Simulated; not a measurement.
# Ga3Ni5, r2SCAN: a self-consistent calculation at fixed positions

Program: an electronic-structure code (development build), plane waves with its own PAW datasets. The cell matches entry 1523251 of the Crystallography Open Database, at 1.022 times its volume per atom.

## Input

Lengths are in Å, energies in eV and positions fractional. Keys for the starting density, mixing and convergence are left out.

```yaml
crystal:
  lattice:
    - [3.793089, 3.385067, 0.0]
    - [3.793089, -3.385067, 0.0]
    - [0.0, 0.0, -3.798126]
  atoms:
    - { symbol: Ga, position: [0.264, 0.264, 0.5] }
    - { symbol: Ga, position: [0.736, 0.736, 0.5] }
    - { symbol: Ga, position: [0.0, 0.0, 0.0] }
    - { symbol: Ni, position: [0.242, 0.758, 0.5] }
    - { symbol: Ni, position: [0.758, 0.242, 0.5] }
    - { symbol: Ni, position: [0.5, 0.5, 0.0] }
    - { symbol: Ni, position: [0.5, 0.0, 0.0] }
    - { symbol: Ni, position: [0.0, 0.5, 0.0] }
kpoints:
  mp_grid: { grid: [4, 4, 5], shift: [0.5, 0.5, 0.5] }
magnetization:
  spin_polarized: false
scf:
  occupations: { method: fermi_dirac }
  lower_state_search: "off"
hamiltonian:
  pseudopotentials: { kind: paw }
  xc: r2scan
basis:
  ecutwfc: 500
```

## Result

- Free energy: -40599.8466 eV per cell, -5074.9808 eV per atom (its zero depends on the PAW datasets)
- Energy extrapolated to zero smearing: -40599.7738 eV per cell
- Valence electrons: 129
- k-points at the start of the run: 18
- Spin: not polarised

Electrons near each atom are the smooth valence density's integral over a sphere (radii in Å: Ga 1.40, Ni 1.38). The spheres may overlap, only waves up to 11 Å⁻¹ are summed, and the values aren't ionic charges.

| Atom | Electrons |
|---|---|
| Ga 1 | 12.35 |
| Ga 2 | 12.35 |
| Ga 3 | 12.36 |
| Ni 4 | 17.83 |
| Ni 5 | 17.83 |
| Ni 6 | 17.79 |
| Ni 7 | 17.83 |
| Ni 8 | 17.83 |

Long-wave Fourier components of the smooth valence density, as its integral over the cell times exp(-iG·r), in electrons:

| h k l | d, Å | Re | Im |
|---|---|---|---|
| 0 1 0 | 5.051 | -5.35 | 0.00 |
| 1 0 0 | 5.051 | -5.35 | 0.00 |
| 0 0 1 | 3.798 | 4.88 | 0.00 |
| 1 1 0 | 3.793 | 5.19 | 0.00 |
| 1 -1 0 | 3.385 | -14.1 | 0.00 |
| 0 1 1 | 3.036 | -4.36 | 0.00 |
| 0 1 -1 | 3.036 | -4.36 | 0.00 |
| 1 0 1 | 3.036 | -4.36 | 0.00 |
| 1 0 -1 | 3.036 | -4.36 | 0.00 |
| 1 1 1 | 2.684 | -13.3 | 0.00 |
| 1 1 -1 | 2.684 | -13.3 | 0.00 |
| 1 -1 1 | 2.527 | 4.08 | 0.00 |
| 1 -1 -1 | 2.527 | 4.08 | 0.00 |
| 0 2 0 | 2.526 | 4.59 | 0.00 |

This state isn't known to be the ground state.
